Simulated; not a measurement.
# SrFeO2, LDA with spin-orbit coupling: a self-consistent calculation at fixed positions

Program: an electronic-structure code (development build), plane waves with its own PAW datasets. The cell is strained, with displaced atoms. It was generated, and needn't be a real material.

## Input

Lengths are in Å, energies in eV and positions fractional. Keys for the starting density, mixing and convergence are left out.

```yaml
crystal:
  lattice:
    - [3.976568, -0.028568, -0.009787]
    - [-0.028568, 4.070231, 0.013264]
    - [-0.008521, 0.011548, 3.468587]
  atoms:
    - { symbol: Sr, position: [0.504579, 0.540821, 0.539378] }
    - { symbol: Fe, position: [0.978889, 0.999051, 0.967277], spin: 4, spin_axis: [0.99997, -0.00718, -0.00246] }
    - { symbol: O, position: [0.49855, 0.980232, 0.950506] }
    - { symbol: O, position: [0.000587, 0.524308, 0.99799] }
kpoints:
  mp_grid: { grid: [5, 5, 5], shift: [0.5, 0.5, 0.5] }
magnetization:
  noncollinear: true
  spin_orbit: true
scf:
  occupations: { method: fermi_dirac, width: 0.0348 }
hamiltonian:
  pseudopotentials: { kind: paw_fr }
  xc: lda
basis:
  ecutwfc: 420
```

## Result

- Free energy: -8977.9715 eV per cell, -2244.4929 eV per atom (its zero depends on the PAW datasets)
- Energy extrapolated to zero smearing: -8977.9665 eV per cell
- Valence electrons: 38
- k-points at the start of the run: 125
- Spin: spinor wavefunctions
- Total spin moment of the cell: about (3.3, 0.0, 0.0) μB

Electrons near each atom are the smooth valence density's integral over a sphere (radii in Å: Sr 1.40, Fe 1.40, O 0.95). The spheres may overlap, only waves up to 11 Å⁻¹ are summed, and the values aren't ionic charges. The spin moments are the program's own, under a smooth weight round each atom that overlaps its neighbours', so an atom can show some of a neighbour's spin and they needn't add up to the total.

| Atom | Electrons | Spin moment (x, y, z), μB |
|---|---|---|
| Sr 1 | 8.19 | 0.00, 0.00, 0.00 |
| Fe 2 | 15.80 | 2.85, -0.02, -0.01 |
| O 3 | 5.65 | 0.38, 0.00, 0.00 |
| O 4 | 5.61 | 0.34, 0.00, 0.00 |

Long-wave Fourier components of the smooth valence density, as its integral over the cell times exp(-iG·r), in electrons:

| h k l | d, Å | Re | Im |
|---|---|---|---|
| 0 1 0 | 4.070 | 6.92 | 3.12 |
| 1 0 0 | 3.976 | 6.60 | 1.83 |
| 0 0 1 | 3.469 | 16.1 | 5.38 |
| 1 -1 0 | 2.865 | 6.64 | 2.25 |
| 1 1 0 | 2.824 | 6.48 | 0.42 |
| 0 1 1 | 2.648 | 13.3 | 2.61 |
| 0 1 -1 | 2.631 | 14.1 | -2.18 |
| 1 0 -1 | 2.620 | 14.3 | 1.23 |
| 1 0 1 | 2.607 | 13.7 | 1.16 |
| 1 -1 -1 | 2.217 | 0.08 | -1.09 |
| 1 -1 1 | 2.200 | -0.89 | 1.84 |
| 1 1 1 | 2.191 | -0.26 | 3.54 |
| 1 1 -1 | 2.189 | -0.38 | 0.68 |
| 0 2 0 | 2.035 | 16.6 | -1.24 |

This state isn't known to be the ground state.
